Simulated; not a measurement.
# Zn10Lu2, a composed functional: a self-consistent calculation at fixed positions

Program: an electronic-structure code (development build), plane waves with its own PAW datasets. The cell is a known structure type with other elements put in, at an estimated volume, with no exact symmetry. It was generated, and needn't be a real material.

## Input

Lengths are in Å, energies in eV and positions fractional. Keys for the starting density, mixing and convergence are left out.

```yaml
crystal:
  lattice:
    - [5.3217438, -0.0052773, -0.03081142]
    - [-2.665442, 4.657034, -0.01170133]
    - [-0.05089242, -0.05170135, 8.644153]
  atoms:
    - { symbol: Zn, position: [0.295528, 0.63581, 0.629927] }
    - { symbol: Zn, position: [0.673819, 0.335031, 0.136406] }
    - { symbol: Zn, position: [0.116297, 0.79285, 0.950794] }
    - { symbol: Zn, position: [0.299286, 0.15218, 0.481958] }
    - { symbol: Zn, position: [0.163062, 0.325206, 0.971089] }
    - { symbol: Zn, position: [0.837384, 0.186259, 0.450204] }
    - { symbol: Zn, position: [0.652096, 0.812986, 0.982099] }
    - { symbol: Zn, position: [0.798246, 0.652095, 0.449616] }
    - { symbol: Zn, position: [0.027403, 0.044959, 0.169353] }
    - { symbol: Zn, position: [0.005869, 0.027289, 0.69525] }
    - { symbol: Lu, position: [0.354175, 0.686477, 0.25249] }
    - { symbol: Lu, position: [0.699245, 0.304392, 0.76646] }
kpoints:
  mp_grid: { grid: [4, 4, 2], shift: [0.0, 0.0, 0.5] }
magnetization:
  spin_polarized: false
scf:
  occupations: { method: fermi_dirac, width: 0.0201 }
  lower_state_search: "off"
hamiltonian:
  pseudopotentials: { kind: paw }
  xc:
    exchange: { pbe: { weight: 1.0, kappa: 0.6, mu: 0.1698 } }
    correlation: lda
basis:
  ecutwfc: 420
```

## Result

- Free energy: -62762.1556 eV per cell, -5230.1796 eV per atom (its zero depends on the PAW datasets)
- Energy extrapolated to zero smearing: -62762.1497 eV per cell
- Valence electrons: 170
- k-points at the start of the run: 16
- Spin: not polarised

Electrons near each atom are the smooth valence density's integral over a sphere (radii in Å: Zn 1.40, Lu 1.40). The spheres may overlap, only waves up to 11 Å⁻¹ are summed, and the values aren't ionic charges.

| Atom | Electrons |
|---|---|
| Zn 1 | 11.06 |
| Zn 2 | 11.10 |
| Zn 3 | 11.38 |
| Zn 4 | 11.36 |
| Zn 5 | 11.56 |
| Zn 6 | 11.34 |
| Zn 7 | 11.43 |
| Zn 8 | 11.27 |
| Zn 9 | 11.55 |
| Zn 10 | 11.41 |
| Lu 11 | 22.89 |
| Lu 12 | 22.84 |

Long-wave Fourier components of the smooth valence density, as its integral over the cell times exp(-iG·r), in electrons:

| h k l | d, Å | Re | Im |
|---|---|---|---|
| 0 0 1 | 8.643 | 3.82 | -1.21 |
| 0 1 0 | 4.654 | -1.19 | -5.33 |
| 1 -1 0 | 4.624 | -4.82 | 8.06 |
| 1 0 0 | 4.616 | 5.67 | 1.94 |
| 0 0 2 | 4.322 | -2.35 | -4.27 |
| 0 1 -1 | 4.118 | -21.2 | 3.39 |
| 1 0 -1 | 4.099 | 16.9 | -8.99 |
| 1 -1 -1 | 4.085 | -16.1 | 8.88 |
| 0 1 1 | 4.078 | 20.8 | 6.21 |
| 1 -1 1 | 4.070 | 16.4 | -2.56 |
| 1 0 1 | 4.045 | -13.7 | 8.00 |
| 0 1 -2 | 3.186 | 10.5 | 5.99 |
| 1 0 -2 | 3.180 | 21.6 | -2.14 |
| 1 -1 -2 | 3.164 | 17.9 | 0.58 |

This state isn't known to be the ground state.
